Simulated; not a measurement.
# Pd3Tl3Dy2, r2SCAN: a self-consistent calculation at fixed positions

Program: an electronic-structure code (development build), plane waves with its own PAW datasets. The cell is a crystal's, with a point defect. It was generated, and needn't be a real material.

## Input

Lengths are in Å, energies in eV and positions fractional. Keys for the starting density, mixing and convergence are left out.

```yaml
crystal:
  lattice:
    - [7.705669, 0.230333, -0.072289]
    - [-3.653361, 6.380186, 0.155134]
    - [-0.034927, 0.066385, 3.702925]
  atoms:
    - { symbol: Pd, position: [0.975579, 0.986831, 0.437413] }
    - { symbol: Pd, position: [0.30992, 0.639279, 0.962101] }
    - { symbol: Pd, position: [0.663378, 0.320634, 0.011866] }
    - { symbol: Tl, position: [0.242112, 0.013252, 0.006122] }
    - { symbol: Tl, position: [0.755769, 0.723533, 0.05914] }
    - { symbol: Tl, position: [0.015497, 0.233195, 0.93423] }
    - { symbol: Dy, position: [0.415008, 0.426114, 0.614396] }
    - { symbol: Dy, position: [0.976648, 0.584247, 0.488333] }
kpoints:
  mp_grid: { grid: [3, 3, 5], shift: [0.0, 0.5, 0.0] }
magnetization:
  spin_polarized: false
scf:
  occupations: { method: fermi_dirac, width: 0.08 }
  lower_state_search: standard
hamiltonian:
  pseudopotentials: { kind: paw }
  xc: r2scan
basis:
  ecutwfc: 500
```

## Result

- Free energy: -76560.1364 eV per cell, -9570.0170 eV per atom (its zero depends on the PAW datasets)
- Energy extrapolated to zero smearing: -76559.8978 eV per cell
- Valence electrons: 133
- k-points at the start of the run: 23
- Spin: not polarised

Electrons near each atom are the smooth valence density's integral over a sphere (radii in Å: Pd 1.40, Tl 1.40, Dy 1.40). The spheres may overlap, only waves up to 11 Å⁻¹ are summed, and the values aren't ionic charges.

| Atom | Electrons |
|---|---|
| Pd 1 | 17.81 |
| Pd 2 | 17.38 |
| Pd 3 | 17.31 |
| Tl 4 | 11.50 |
| Tl 5 | 11.67 |
| Tl 6 | 11.63 |
| Dy 7 | 18.04 |
| Dy 8 | 17.93 |

Long-wave Fourier components of the smooth valence density, as its integral over the cell times exp(-iG·r), in electrons:

| h k l | d, Å | Re | Im |
|---|---|---|---|
| 1 0 0 | 6.801 | 16.1 | -6.25 |
| 0 1 0 | 6.483 | -21.8 | -0.87 |
| 1 -1 0 | 6.446 | 17.9 | -10.3 |
| 1 1 0 | 3.870 | 25.5 | 8.31 |
| 2 -1 0 | 3.847 | 14.8 | 0.17 |
| 0 0 1 | 3.700 | 12.9 | 5.46 |
| 1 -2 0 | 3.674 | 22.4 | 0.87 |
| 2 0 0 | 3.401 | 8.69 | 15.5 |
| 0 1 1 | 3.266 | 10.3 | -18.5 |
| 1 -1 -1 | 3.260 | -6.34 | 3.19 |
| 1 0 1 | 3.252 | -7.59 | -11.4 |
| 1 0 -1 | 3.249 | -30.8 | 10.5 |
| 0 2 0 | 3.242 | 9.90 | -6.66 |
| 2 -2 0 | 3.223 | 9.33 | 15.4 |

This state isn't known to be the ground state.
